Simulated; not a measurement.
# TmF3Rb, PBE +U with spin-orbit coupling: a self-consistent calculation at fixed positions

Program: an electronic-structure code (development build), plane waves with its own PAW datasets. The cell is a known structure type with other elements put in, at an estimated volume. It was generated, and needn't be a real material.

## Input

Lengths are in Å, energies in eV and positions fractional. Keys for the starting density, mixing and convergence are left out.

```yaml
crystal:
  lattice:
    - [4.76961631, 0.0, 0.0]
    - [0.0, 4.76961631, 0.0]
    - [0.0, 0.0, 4.76961631]
  atoms:
    - { symbol: Tm, position: [0.0, 0.0, 0.0] }
    - { symbol: F, position: [0.5, 0.0, 0.0] }
    - { symbol: F, position: [0.0, 0.5, 0.0] }
    - { symbol: F, position: [0.0, 0.0, 0.5] }
    - { symbol: Rb, position: [0.5, 0.5, 0.5] }
kpoints:
  mp_grid: { grid: [4, 4, 4], shift: [0.5, 0.5, 0.5] }
magnetization:
  noncollinear: true
  spin_orbit: true
scf:
  occupations: { method: fermi_dirac, width: 0.0956 }
hamiltonian:
  pseudopotentials: { kind: paw_fr }
  xc: pbe
  hubbard:
    projectors: all-electron-ortho-atomic
    sites: [{ species: Tm, l: f, u_eff: 6.75 }]
basis:
  ecutwfc: 420
```

## Result

- Free energy: -18625.8114 eV per cell, -3725.1623 eV per atom (its zero depends on the PAW datasets)
- Energy extrapolated to zero smearing: -18625.7476 eV per cell
- Valence electrons: 53
- k-points at the start of the run: 32 (the crystal's symmetry wasn't imposed)
- Spin: spinor wavefunctions, with every site's spin moment under 0.01 μB

Electrons near each atom are the smooth valence density's integral over a sphere (radii in Å: Tm 1.40, F 0.96, Rb 1.40). The spheres may overlap, only waves up to 11 Å⁻¹ are summed, and the values aren't ionic charges.

| Atom | Electrons |
|---|---|
| Tm 1 | 20.82 |
| F 2 | 6.68 |
| F 3 | 6.68 |
| F 4 | 6.68 |
| Rb 5 | 7.39 |

Eigenvalues of the Hubbard occupation matrices (spin and orbital together):

- Tm 1 4f: 0.38 0.38 1.00 1.00 1.00 1.00 1.00 1.00 1.00 1.00 1.00 1.00 1.00 1.00

Long-wave Fourier components of the smooth valence density, as its integral over the cell times exp(-iG·r), in electrons:

| h k l | d, Å | Re | Im |
|---|---|---|---|
| 0 0 1 | 4.770 | 19.4 | 0.00 |
| 0 1 0 | 4.770 | 19.4 | 0.00 |
| 1 0 0 | 4.770 | 19.4 | 0.00 |
| 0 1 1 | 3.373 | 15.7 | 0.00 |
| 0 1 -1 | 3.373 | 15.7 | 0.00 |
| 1 0 1 | 3.373 | 15.7 | 0.00 |
| 1 0 -1 | 3.373 | 15.7 | 0.00 |
| 1 1 0 | 3.373 | 15.7 | 0.00 |
| 1 -1 0 | 3.373 | 15.7 | 0.00 |
| 1 1 1 | 2.754 | -4.38 | 0.00 |
| 1 1 -1 | 2.754 | -4.38 | 0.00 |
| 1 -1 1 | 2.754 | -4.38 | 0.00 |
| 1 -1 -1 | 2.754 | -4.38 | 0.00 |
| 0 0 2 | 2.385 | 30.8 | 0.00 |

A later search on this cell and these settings reached a lower state, so the state above isn't the ground state. An open f shell has many self-consistent states, and a run often ends in a higher one.
